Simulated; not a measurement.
# La2S4Rb2, a composed functional: a self-consistent calculation at fixed positions

Program: an electronic-structure code (development build), plane waves with its own PAW datasets. The cell is a known structure type with other elements put in, at an estimated volume, with no exact symmetry. It was generated, and needn't be a real material.

## Input

Lengths are in Å, energies in eV and positions fractional. Keys for the starting density, mixing and convergence are left out.

```yaml
crystal:
  lattice:
    - [6.4607932, 3.76343427, -0.01776165]
    - [-2.13698513, 3.73465982, 0.00652267]
    - [-2.16689448, 1.2410171, 7.67575093]
  atoms:
    - { symbol: La, position: [0.21582, 0.223372, 0.470283] }
    - { symbol: La, position: [0.759376, 0.79708, 0.495091] }
    - { symbol: S, position: [0.124559, 0.50561, 0.697696] }
    - { symbol: S, position: [0.653399, 0.161707, 0.678091] }
    - { symbol: S, position: [0.411102, 0.741519, 0.271163] }
    - { symbol: S, position: [0.880334, 0.387336, 0.311848] }
    - { symbol: Rb, position: [0.027079, 0.074053, 0.007782] }
    - { symbol: Rb, position: [0.468764, 0.426239, 0.99593] }
kpoints:
  mp_grid: { grid: [3, 4, 3], shift: [0.0, 0.5, 0.5] }
magnetization:
  spin_polarized: false
scf:
  occupations: { method: fermi_dirac }
  lower_state_search: "off"
hamiltonian:
  pseudopotentials: { kind: paw }
  xc:
    exchange: { pbe: { weight: 1.0, kappa: 1.082, mu: 0.2506 } }
    correlation: pbesol
basis:
  ecutwfc: 420
```

## Result

- Free energy: -22854.1465 eV per cell, -2856.7683 eV per atom (its zero depends on the PAW datasets)
- Energy extrapolated to zero smearing: -22854.1465 eV per cell
- Valence electrons: 64
- k-points at the start of the run: 18
- Spin: not polarised

Electrons near each atom are the smooth valence density's integral over a sphere (radii in Å: La 1.40, S 1.32, Rb 1.40). The spheres may overlap, only waves up to 11 Å⁻¹ are summed, and the values aren't ionic charges.

| Atom | Electrons |
|---|---|
| La 1 | 8.23 |
| La 2 | 8.25 |
| S 3 | 5.42 |
| S 4 | 5.38 |
| S 5 | 5.35 |
| S 6 | 5.48 |
| Rb 7 | 7.50 |
| Rb 8 | 7.50 |

Long-wave Fourier components of the smooth valence density, as its integral over the cell times exp(-iG·r), in electrons:

| h k l | d, Å | Re | Im |
|---|---|---|---|
| 0 0 1 | 7.669 | -9.53 | -2.49 |
| 1 0 0 | 7.374 | 2.49 | -1.10 |
| 1 0 -1 | 5.817 | -1.74 | -5.29 |
| 1 0 1 | 4.925 | -3.61 | -3.40 |
| 0 1 1 | 4.146 | 2.50 | -2.56 |
| 0 1 0 | 4.139 | -2.53 | -7.27 |
| 0 0 2 | 3.835 | 9.85 | 0.49 |
| 1 1 0 | 3.693 | -1.03 | -0.62 |
| 2 0 0 | 3.687 | 0.13 | -1.48 |
| 1 -1 -1 | 3.672 | 2.67 | -0.62 |
| 1 0 -2 | 3.658 | 0.62 | -1.86 |
| 2 0 -1 | 3.560 | 7.26 | 4.57 |
| 1 1 1 | 3.559 | 5.73 | -2.08 |
| 1 -1 0 | 3.532 | 8.55 | 6.77 |

This state isn't known to be the ground state.
